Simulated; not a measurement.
# Ca2Ir4, PBE: a self-consistent calculation at fixed positions

Program: an electronic-structure code (development build), plane waves with its own PAW datasets. The cell is a known structure type with other elements put in, then strained and with its atoms displaced. It was generated, and needn't be a real material.

## Input

Lengths are in Å, energies in eV and positions fractional. Keys for the starting density, mixing and convergence are left out.

```yaml
crystal:
  lattice:
    - [0.048605, 3.660851, 3.631849]
    - [3.674946, 0.045456, 3.634998]
    - [3.656573, 3.645627, 0.063829]
  atoms:
    - { symbol: Ca, position: [0.971131, 0.010578, 0.013336] }
    - { symbol: Ca, position: [0.224499, 0.269525, 0.264515] }
    - { symbol: Ir, position: [0.662808, 0.586197, 0.603814] }
    - { symbol: Ir, position: [0.107072, 0.663186, 0.58265] }
    - { symbol: Ir, position: [0.642101, 0.575125, 0.17956] }
    - { symbol: Ir, position: [0.590496, 0.104576, 0.65353] }
kpoints:
  mp_grid: { grid: [4, 4, 4], shift: [0.5, 0.5, 0.5] }
magnetization:
  spin_polarized: false
scf:
  occupations: { method: fermi_dirac }
  lower_state_search: "off"
hamiltonian:
  pseudopotentials: { kind: paw }
  xc: pbe
basis:
  ecutwfc: 420
```

## Result

- Free energy: -51374.9546 eV per cell, -8562.4924 eV per atom (its zero depends on the PAW datasets)
- Energy extrapolated to zero smearing: -51374.8900 eV per cell
- Valence electrons: 88
- k-points at the start of the run: 32
- Spin: not polarised

Electrons near each atom are the smooth valence density's integral over a sphere (radii in Å: Ca 1.40, Ir 1.40). The spheres may overlap, only waves up to 11 Å⁻¹ are summed, and the values aren't ionic charges.

| Atom | Electrons |
|---|---|
| Ca 1 | 8.88 |
| Ca 2 | 8.91 |
| Ir 3 | 16.58 |
| Ir 4 | 16.45 |
| Ir 5 | 16.62 |
| Ir 6 | 16.44 |

Long-wave Fourier components of the smooth valence density, as its integral over the cell times exp(-iG·r), in electrons:

| h k l | d, Å | Re | Im |
|---|---|---|---|
| 1 1 1 | 4.246 | -10.1 | -10.8 |
| 0 1 0 | 4.176 | -12.5 | 7.82 |
| 1 0 0 | 4.171 | -7.17 | 13.9 |
| 0 0 1 | 4.147 | -16.5 | 5.26 |
| 0 1 1 | 3.641 | 5.66 | 1.20 |
| 1 0 1 | 3.630 | -0.04 | -1.76 |
| 1 1 0 | 3.601 | -0.06 | -0.02 |
| 1 2 1 | 2.584 | 10.4 | -6.06 |
| 1 1 2 | 2.581 | 10.2 | 3.89 |
| 2 1 1 | 2.578 | 8.95 | 1.34 |
| 1 -1 0 | 2.560 | 8.10 | -8.32 |
| 1 0 -1 | 2.537 | 8.29 | 1.89 |
| 0 1 -1 | 2.535 | 10.5 | -10.7 |
| 1 2 2 | 2.212 | 13.3 | -12.0 |

This state isn't known to be the ground state.
